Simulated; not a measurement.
# I2SeBr6, PBE: a self-consistent calculation at fixed positions

Program: an electronic-structure code (development build), plane waves with its own PAW datasets. The cell is a known structure type with other elements put in, then strained and with its atoms displaced. It was generated, and needn't be a real material.

## Input

Lengths are in Å, energies in eV and positions fractional. Keys for the starting density, mixing and convergence are left out.

```yaml
crystal:
  lattice:
    - [-0.004564, 5.240122, 5.256839]
    - [5.246848, -0.004646, 5.256922]
    - [5.233861, 5.227218, 0.008341]
  atoms:
    - { symbol: I, position: [0.241618, 0.244566, 0.239281] }
    - { symbol: I, position: [0.75868, 0.754314, 0.739766] }
    - { symbol: Se, position: [0.004324, 0.003963, 0.982201] }
    - { symbol: Br, position: [0.753505, 0.230305, 0.257838] }
    - { symbol: Br, position: [0.248525, 0.752678, 0.23937] }
    - { symbol: Br, position: [0.240291, 0.753044, 0.740205] }
    - { symbol: Br, position: [0.755768, 0.252056, 0.754761] }
    - { symbol: Br, position: [0.240712, 0.237364, 0.759478] }
    - { symbol: Br, position: [0.758348, 0.754114, 0.239077] }
kpoints:
  mp_grid: { grid: [3, 3, 3], shift: [0.5, 0.0, 0.5] }
magnetization:
  spin_polarized: false
scf:
  occupations: { method: fermi_dirac }
  lower_state_search: "off"
hamiltonian:
  pseudopotentials: { kind: paw }
  xc: pbe
basis:
  ecutwfc: 420
```

## Result

- Free energy: -37192.0607 eV per cell, -4132.4512 eV per atom (its zero depends on the PAW datasets)
- Energy extrapolated to zero smearing: -37191.8214 eV per cell
- Valence electrons: 92
- k-points at the start of the run: 14
- Spin: not polarised

Electrons near each atom are the smooth valence density's integral over a sphere (radii in Å: I 1.40, Se 1.40, Br 1.40). The spheres may overlap, only waves up to 11 Å⁻¹ are summed, and the values aren't ionic charges.

| Atom | Electrons |
|---|---|
| I 1 | 14.82 |
| I 2 | 14.82 |
| Se 3 | 14.78 |
| Br 4 | 5.91 |
| Br 5 | 5.91 |
| Br 6 | 5.92 |
| Br 7 | 5.95 |
| Br 8 | 5.97 |
| Br 9 | 5.92 |

Long-wave Fourier components of the smooth valence density, as its integral over the cell times exp(-iG·r), in electrons:

| h k l | d, Å | Re | Im |
|---|---|---|---|
| 0 1 0 | 6.062 | 16.4 | -0.26 |
| 1 0 0 | 6.062 | 17.0 | -0.37 |
| 1 1 1 | 6.055 | 12.6 | 0.66 |
| 0 0 1 | 6.042 | 14.7 | 1.53 |
| 1 1 0 | 5.253 | -3.89 | -0.65 |
| 0 1 1 | 5.243 | -3.96 | -0.99 |
| 1 0 1 | 5.236 | -3.98 | -0.35 |
| 1 2 1 | 3.714 | 27.4 | 0.43 |
| 2 1 1 | 3.711 | 27.3 | 2.59 |
| 1 -1 0 | 3.711 | 27.6 | -0.06 |
| 1 0 -1 | 3.708 | 27.4 | -3.56 |
| 0 1 -1 | 3.705 | 27.4 | -2.67 |
| 1 1 2 | 3.699 | 27.1 | 4.75 |
| 2 2 1 | 3.168 | 14.2 | 0.27 |

This state isn't known to be the ground state.
